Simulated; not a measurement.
# BiAgCs2Br6, PBE: a self-consistent calculation at fixed positions

Program: an electronic-structure code (development build), plane waves with its own PAW datasets. The cell is disordered. It was generated, and needn't be a real material.

## Input

Lengths are in Å, energies in eV and positions fractional. Keys for the starting density, mixing and convergence are left out.

```yaml
crystal:
  lattice:
    - [6.9787, -0.863977, -0.731475]
    - [-0.557632, 7.900003, -1.408244]
    - [0.454191, 0.087159, 6.854485]
  atoms:
    - { symbol: Bi, position: [0.414833, 0.661578, 0.436989] }
    - { symbol: Ag, position: [0.83733, 0.77163, 0.658685] }
    - { symbol: Cs, position: [0.513491, 0.411076, 0.866142] }
    - { symbol: Cs, position: [0.68546, 0.988137, 0.150916] }
    - { symbol: Br, position: [0.757924, 0.447546, 0.354097] }
    - { symbol: Br, position: [0.345838, 0.269971, 0.338668] }
    - { symbol: Br, position: [0.014953, 0.582526, 0.063309] }
    - { symbol: Br, position: [0.229588, 0.971826, 0.834069] }
    - { symbol: Br, position: [0.076156, 0.496487, 0.636016] }
    - { symbol: Br, position: [0.947214, 0.151934, 0.68086] }
kpoints:
  mp_grid: { grid: [3, 3, 3], shift: [0.0, 0.5, 0.5] }
magnetization:
  spin_polarized: false
scf:
  occupations: { method: fermi_dirac }
  lower_state_search: "off"
hamiltonian:
  pseudopotentials: { kind: paw }
  xc: pbe
basis:
  ecutwfc: 420
```

## Result

- Free energy: -48031.8433 eV per cell, -4803.1843 eV per atom (its zero depends on the PAW datasets)
- Energy extrapolated to zero smearing: -48031.7273 eV per cell
- Valence electrons: 94
- k-points at the start of the run: 14
- Spin: not polarised

Electrons near each atom are the smooth valence density's integral over a sphere (radii in Å: Bi 1.40, Ag 1.40, Cs 1.40, Br 1.40). The spheres may overlap, only waves up to 11 Å⁻¹ are summed, and the values aren't ionic charges.

| Atom | Electrons |
|---|---|
| Bi 1 | 12.57 |
| Ag 2 | 17.80 |
| Cs 3 | 6.69 |
| Cs 4 | 6.67 |
| Br 5 | 6.00 |
| Br 6 | 5.99 |
| Br 7 | 5.95 |
| Br 8 | 5.99 |
| Br 9 | 5.97 |
| Br 10 | 5.98 |

Long-wave Fourier components of the smooth valence density, as its integral over the cell times exp(-iG·r), in electrons:

| h k l | d, Å | Re | Im |
|---|---|---|---|
| 0 1 0 | 7.802 | -12.0 | 16.2 |
| 1 0 0 | 6.950 | 2.85 | 8.90 |
| 0 0 1 | 6.757 | -17.1 | 12.2 |
| 1 -1 0 | 5.725 | 12.9 | -0.08 |
| 0 1 -1 | 5.622 | 17.6 | -16.8 |
| 1 0 -1 | 5.023 | 5.83 | -18.9 |
| 1 1 0 | 4.781 | -5.31 | 8.28 |
| 0 1 1 | 4.713 | -0.70 | -5.58 |
| 1 0 1 | 4.684 | -4.25 | 14.4 |
| 1 -1 1 | 4.531 | -1.55 | 4.14 |
| 1 1 -1 | 4.226 | 2.10 | 7.80 |
| 1 -1 -1 | 4.221 | -16.8 | -22.6 |
| 0 2 0 | 3.901 | -4.17 | -2.55 |
| 1 -2 0 | 3.697 | 7.60 | -3.75 |

This state isn't known to be the ground state.
